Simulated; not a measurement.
# Se8Sb8I8, a composed functional: a self-consistent calculation at fixed positions

Program: an electronic-structure code (development build), plane waves with its own PAW datasets. The cell is disordered. It was generated, and needn't be a real material.

## Input

Lengths are in Å, energies in eV and positions fractional. Keys for the starting density, mixing and convergence are left out.

```yaml
crystal:
  lattice:
    - [8.56638, -0.651494, -1.21975]
    - [-0.259222, 9.612282, 0.506567]
    - [-0.281293, -1.637625, 10.026215]
  atoms:
    - { symbol: Se, position: [0.497489, 0.879109, 0.344698] }
    - { symbol: Se, position: [0.458648, 0.183661, 0.245156] }
    - { symbol: Se, position: [0.715478, 0.702448, 0.902641] }
    - { symbol: Se, position: [0.484657, 0.462841, 0.726375] }
    - { symbol: Se, position: [0.290154, 0.041764, 0.647278] }
    - { symbol: Se, position: [0.50831, 0.480938, 0.420038] }
    - { symbol: Se, position: [0.205851, 0.272336, 0.41329] }
    - { symbol: Se, position: [0.781425, 0.722418, 0.434001] }
    - { symbol: Sb, position: [0.441906, 0.904694, 0.989733] }
    - { symbol: Sb, position: [0.601919, 0.199649, 0.560002] }
    - { symbol: Sb, position: [0.128113, 0.833161, 0.342342] }
    - { symbol: Sb, position: [0.831807, 0.511115, 0.654678] }
    - { symbol: Sb, position: [0.599765, 0.878788, 0.664069] }
    - { symbol: Sb, position: [0.477636, 0.598944, 0.122153] }
    - { symbol: Sb, position: [0.139648, 0.649944, 0.890819] }
    - { symbol: Sb, position: [0.119968, 0.026004, 0.081796] }
    - { symbol: I, position: [0.867144, 0.56977, 0.160984] }
    - { symbol: I, position: [0.129737, 0.32272, 0.725422] }
    - { symbol: I, position: [0.925997, 0.047779, 0.515632] }
    - { symbol: I, position: [0.213546, 0.616197, 0.571825] }
    - { symbol: I, position: [0.139919, 0.374208, 0.068759] }
    - { symbol: I, position: [0.838873, 0.256814, 0.276095] }
    - { symbol: I, position: [0.436909, 0.242078, 0.936568] }
    - { symbol: I, position: [0.787266, 0.906656, 0.18512] }
kpoints:
  mp_grid: { grid: [2, 2, 2], shift: [0.5, 0.5, 0.0] }
magnetization:
  spin_polarized: false
scf:
  occupations: { method: fermi_dirac, width: 0.0201 }
  lower_state_search: "off"
hamiltonian:
  pseudopotentials: { kind: paw }
  xc: { exchange: { slater: 0.18, rpbe: 0.82 }, correlation: pbe }
basis:
  ecutwfc: 420
```

## Result

- Free energy: -155085.7598 eV per cell, -6461.9067 eV per atom (its zero depends on the PAW datasets)
- Energy extrapolated to zero smearing: -155085.7366 eV per cell
- Valence electrons: 384
- k-points at the start of the run: 4
- Spin: not polarised

Electrons near each atom are the smooth valence density's integral over a sphere (radii in Å: Se 1.40, Sb 1.40, I 1.40). The spheres may overlap, only waves up to 11 Å⁻¹ are summed, and the values aren't ionic charges.

| Atom | Electrons |
|---|---|
| Se 1 | 14.66 |
| Se 2 | 14.58 |
| Se 3 | 14.64 |
| Se 4 | 14.63 |
| Se 5 | 14.63 |
| Se 6 | 14.60 |
| Se 7 | 14.56 |
| Se 8 | 14.66 |
| Sb 9 | 12.76 |
| Sb 10 | 12.70 |
| Sb 11 | 12.71 |
| Sb 12 | 12.74 |
| Sb 13 | 12.73 |
| Sb 14 | 12.69 |
| Sb 15 | 12.76 |
| Sb 16 | 12.77 |
| I 17 | 14.97 |
| I 18 | 14.99 |
| I 19 | 14.97 |
| I 20 | 14.98 |
| I 21 | 14.99 |
| I 22 | 14.97 |
| I 23 | 14.98 |
| I 24 | 15.00 |

Long-wave Fourier components of the smooth valence density, as its integral over the cell times exp(-iG·r), in electrons:

| h k l | d, Å | Re | Im |
|---|---|---|---|
| 0 0 1 | 9.960 | -27.6 | -23.3 |
| 0 1 0 | 9.494 | -9.99 | 0.19 |
| 1 0 0 | 8.504 | -26.8 | -10.6 |
| 0 1 -1 | 7.356 | -12.2 | 37.3 |
| 1 0 -1 | 7.080 | -24.0 | -1.96 |
| 1 -1 0 | 6.780 | 33.5 | -2.09 |
| 0 1 1 | 6.473 | -7.25 | -13.9 |
| 1 0 1 | 5.990 | 22.1 | -24.0 |
| 1 1 0 | 5.966 | -47.5 | -0.62 |
| 1 -1 -1 | 5.720 | -1.13 | 0.84 |
| 1 1 -1 | 5.633 | -25.5 | 4.04 |
| 1 -1 1 | 5.496 | -1.94 | -8.31 |
| 0 0 2 | 4.980 | 5.80 | -22.6 |
| 0 2 0 | 4.747 | -4.77 | 0.87 |

This state isn't known to be the ground state.
